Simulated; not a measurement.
# Li4Ir2Ce2, PBE: a self-consistent calculation at fixed positions

Program: an electronic-structure code (development build), plane waves with its own PAW datasets. The cell is a known structure type with other elements put in, at an estimated volume. It was generated, and needn't be a real material.

## Input

Lengths are in Å, energies in eV and positions fractional. Keys for the starting density, mixing and convergence are left out.

```yaml
crystal:
  lattice:
    - [4.60762745, 0.0, 0.0]
    - [0.0, 6.56149435, 0.0]
    - [0.0, 0.0, 6.07545718]
  atoms:
    - { symbol: Li, position: [0.0, 0.25, 0.598] }
    - { symbol: Li, position: [0.0, 0.75, 0.598] }
    - { symbol: Li, position: [0.5, 0.25, 0.402] }
    - { symbol: Li, position: [0.5, 0.75, 0.402] }
    - { symbol: Ir, position: [0.0, 0.5, 0.302] }
    - { symbol: Ir, position: [0.5, 0.0, 0.698] }
    - { symbol: Ce, position: [0.0, 0.0, 0.098] }
    - { symbol: Ce, position: [0.5, 0.5, 0.902] }
kpoints:
  mp_grid: { grid: [4, 3, 3], shift: [0.0, 0.0, 0.0] }
magnetization:
  spin_polarized: true
scf:
  occupations: { method: fermi_dirac }
hamiltonian:
  pseudopotentials: { kind: paw }
  xc: pbe
basis:
  ecutwfc: 420
```

## Result

- Free energy: -37840.2616 eV per cell, -4730.0327 eV per atom (its zero depends on the PAW datasets)
- Energy extrapolated to zero smearing: -37839.9991 eV per cell
- Valence electrons: 70
- k-points at the start of the run: 12
- Spin: collinear
- Total spin moment of the cell: about 2.2 μB

Electrons near each atom are the smooth valence density's integral over a sphere (radii in Å: Li 1.40, Ir 1.40, Ce 1.40). The spheres may overlap, only waves up to 11 Å⁻¹ are summed, and the values aren't ionic charges. The spin moments are the program's own, from other spheres that don't overlap.

| Atom | Electrons | Spin moment, μB |
|---|---|---|
| Li 1 | 2.89 | 0.01 |
| Li 2 | 2.89 | 0.01 |
| Li 3 | 2.89 | 0.01 |
| Li 4 | 2.89 | 0.01 |
| Ir 5 | 15.72 | -0.09 |
| Ir 6 | 15.72 | -0.09 |
| Ce 7 | 9.19 | 1.05 |
| Ce 8 | 9.19 | 1.05 |

Long-wave Fourier components of the smooth valence density, as its integral over the cell times exp(-iG·r), in electrons:

| h k l | d, Å | Re | Im |
|---|---|---|---|
| 0 0 1 | 6.075 | -3.04 | 0.00 |
| 0 1 1 | 4.458 | 0.00 | 16.8 |
| 0 1 -1 | 4.458 | 0.00 | -16.8 |
| 1 1 0 | 3.771 | -11.6 | 0.00 |
| 1 -1 0 | 3.771 | -11.6 | 0.00 |
| 1 0 1 | 3.671 | 0.00 | -24.6 |
| 1 0 -1 | 3.671 | 0.00 | 24.6 |
| 0 2 0 | 3.281 | 24.4 | 0.00 |
| 1 1 1 | 3.204 | 15.1 | 0.00 |
| 1 1 -1 | 3.204 | 15.1 | 0.00 |
| 1 -1 1 | 3.204 | 15.1 | 0.00 |
| 1 -1 -1 | 3.204 | 15.1 | 0.00 |
| 0 0 2 | 3.038 | -10.3 | 0.00 |
| 0 2 1 | 2.887 | 6.85 | 0.00 |

This state isn't known to be the ground state. An open f shell has many self-consistent states, and a run often ends in a higher one.
